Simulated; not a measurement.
# LiCe2B, r2SCAN with spin-orbit coupling: a self-consistent calculation at fixed positions

Program: an electronic-structure code (development build), plane waves with its own PAW datasets. The cell is a known structure type with other elements put in, then strained and with its atoms displaced. It was generated, and needn't be a real material.

## Input

Lengths are in Å, energies in eV and positions fractional. Keys for the starting density, mixing and convergence are left out.

```yaml
crystal:
  lattice:
    - [-0.031013, 3.464047, 3.449779]
    - [3.567252, -0.11333, 3.532095]
    - [3.491616, 3.470727, -0.037693]
  atoms:
    - { symbol: Li, position: [0.47301, 0.502749, 0.498489] }
    - { symbol: Ce, position: [0.266642, 0.248221, 0.248934] }
    - { symbol: Ce, position: [0.744356, 0.758912, 0.744201] }
    - { symbol: B, position: [0.999437, 0.012579, 0.001288] }
kpoints:
  mp_grid: { grid: [5, 4, 5], shift: [0.0, 0.0, 0.0] }
magnetization:
  noncollinear: true
  spin_orbit: true
scf:
  occupations: { method: fermi_dirac, width: 0.078 }
hamiltonian:
  pseudopotentials: { kind: paw_fr }
  xc: r2scan
basis:
  ecutwfc: 500
```

## Result

- Free energy: -13510.3515 eV per cell, -3377.5879 eV per atom (its zero depends on the PAW datasets)
- Energy extrapolated to zero smearing: -13510.2587 eV per cell
- Valence electrons: 30
- k-points at the start of the run: 51
- Spin: spinor wavefunctions, with every site's spin moment under 0.01 μB

Electrons near each atom are the smooth valence density's integral over a sphere (radii in Å: Li 1.40, Ce 1.40, B 1.15). The spheres may overlap, only waves up to 11 Å⁻¹ are summed, and the values aren't ionic charges.

| Atom | Electrons |
|---|---|
| Li 1 | 2.90 |
| Ce 2 | 9.34 |
| Ce 3 | 9.33 |
| B 4 | 2.28 |

Long-wave Fourier components of the smooth valence density, as its integral over the cell times exp(-iG·r), in electrons:

| h k l | d, Å | Re | Im |
|---|---|---|---|
| 0 1 0 | 4.176 | 0.34 | -0.13 |
| 0 0 1 | 4.059 | -0.37 | -0.04 |
| 1 0 0 | 4.048 | -1.10 | -0.32 |
| 1 1 1 | 4.001 | 0.53 | -0.53 |
| 0 1 1 | 3.543 | -7.76 | -0.17 |
| 1 0 1 | 3.521 | -7.66 | 0.51 |
| 1 1 0 | 3.508 | -7.62 | 0.82 |
| 1 -1 0 | 2.536 | 8.89 | 0.30 |
| 0 1 -1 | 2.528 | 8.89 | -0.39 |
| 1 2 1 | 2.508 | 8.72 | -0.28 |
| 1 0 -1 | 2.478 | 8.48 | -0.07 |
| 1 1 2 | 2.461 | 8.37 | 0.11 |
| 2 1 1 | 2.444 | 8.13 | 0.05 |
| 0 2 1 | 2.165 | -1.25 | -0.05 |

A later search on this cell and these settings reached a state 61 meV per atom lower, so the state above isn't the ground state. An open f shell has many self-consistent states, and a run often ends in a higher one.
